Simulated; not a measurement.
# Pb4Tl4La2, r2SCAN0: a self-consistent calculation at fixed positions

Program: an electronic-structure code (development build), plane waves with its own PAW datasets. The cell is a known structure type with other elements put in, at an estimated volume. It was generated, and needn't be a real material.

## Input

Lengths are in Å, energies in eV and positions fractional. Keys for the starting density, mixing and convergence are left out.

```yaml
crystal:
  lattice:
    - [4.972741, 0.0, 0.0]
    - [0.0, 4.972741, 0.0]
    - [0.0, 0.0, 11.70666]
  atoms:
    - { symbol: Pb, position: [0.0, 0.5, 0.8785] }
    - { symbol: Pb, position: [0.5, 0.0, 0.1215] }
    - { symbol: Tl, position: [0.0, 0.5, 0.6303] }
    - { symbol: Tl, position: [0.5, 0.0, 0.3697] }
    - { symbol: La, position: [0.0, 0.5, 0.239] }
    - { symbol: La, position: [0.5, 0.0, 0.761] }
    - { symbol: Pb, position: [0.0, 0.0, 0.5] }
    - { symbol: Pb, position: [0.5, 0.5, 0.5] }
    - { symbol: Tl, position: [0.0, 0.0, 0.0] }
    - { symbol: Tl, position: [0.5, 0.5, 0.0] }
kpoints:
  mp_grid: { grid: [2, 2, 1], shift: [0, 0, 0] }
magnetization:
  spin_polarized: false
scf:
  occupations: { method: fermi_dirac }
hamiltonian:
  pseudopotentials: { kind: paw }
  xc: r2scan0
basis:
  ecutwfc: 500
```

## Result

The hybrid ran on the mesh above. Its free energy and density were then corrected to a 4×4×2 mesh, by adding the change that an r2SCAN run showed between the two meshes.

- Free energy: -106025.7546 eV per cell, -10602.5755 eV per atom (its zero depends on the PAW datasets)
- Valence electrons: 130
- k-points at the start of the run: 3
- Spin: not polarised

Electrons near each atom are the smooth valence density's integral over a sphere (radii in Å: Pb 1.40, Tl 1.40, La 1.40). The spheres may overlap, only waves up to 11 Å⁻¹ are summed, and the values aren't ionic charges.

| Atom | Electrons |
|---|---|
| Pb 1 | 12.25 |
| Pb 2 | 12.25 |
| Tl 3 | 11.48 |
| Tl 4 | 11.48 |
| La 5 | 8.02 |
| La 6 | 8.02 |
| Pb 7 | 12.15 |
| Pb 8 | 12.15 |
| Tl 9 | 11.50 |
| Tl 10 | 11.50 |

Long-wave Fourier components of the smooth valence density, as its integral over the cell times exp(-iG·r), in electrons:

| h k l | d, Å | Re | Im |
|---|---|---|---|
| 0 0 1 | 11.707 | 1.85 | 0.00 |
| 0 0 2 | 5.853 | 28.7 | 0.00 |
| 0 1 1 | 4.577 | 0.00 | -15.5 |
| 0 1 -1 | 4.577 | 0.00 | 15.5 |
| 1 0 1 | 4.577 | 0.00 | 15.5 |
| 1 0 -1 | 4.577 | 0.00 | -15.5 |
| 0 0 3 | 3.902 | -2.58 | 0.00 |
| 0 1 2 | 3.790 | 0.00 | 0.13 |
| 0 1 -2 | 3.790 | 0.00 | -0.13 |
| 1 0 2 | 3.790 | 0.00 | -0.13 |
| 1 0 -2 | 3.790 | 0.00 | 0.13 |
| 1 1 0 | 3.516 | -9.76 | 0.00 |
| 1 -1 0 | 3.516 | -9.76 | 0.00 |
| 1 1 1 | 3.368 | -3.38 | 0.00 |

This state isn't known to be the ground state.
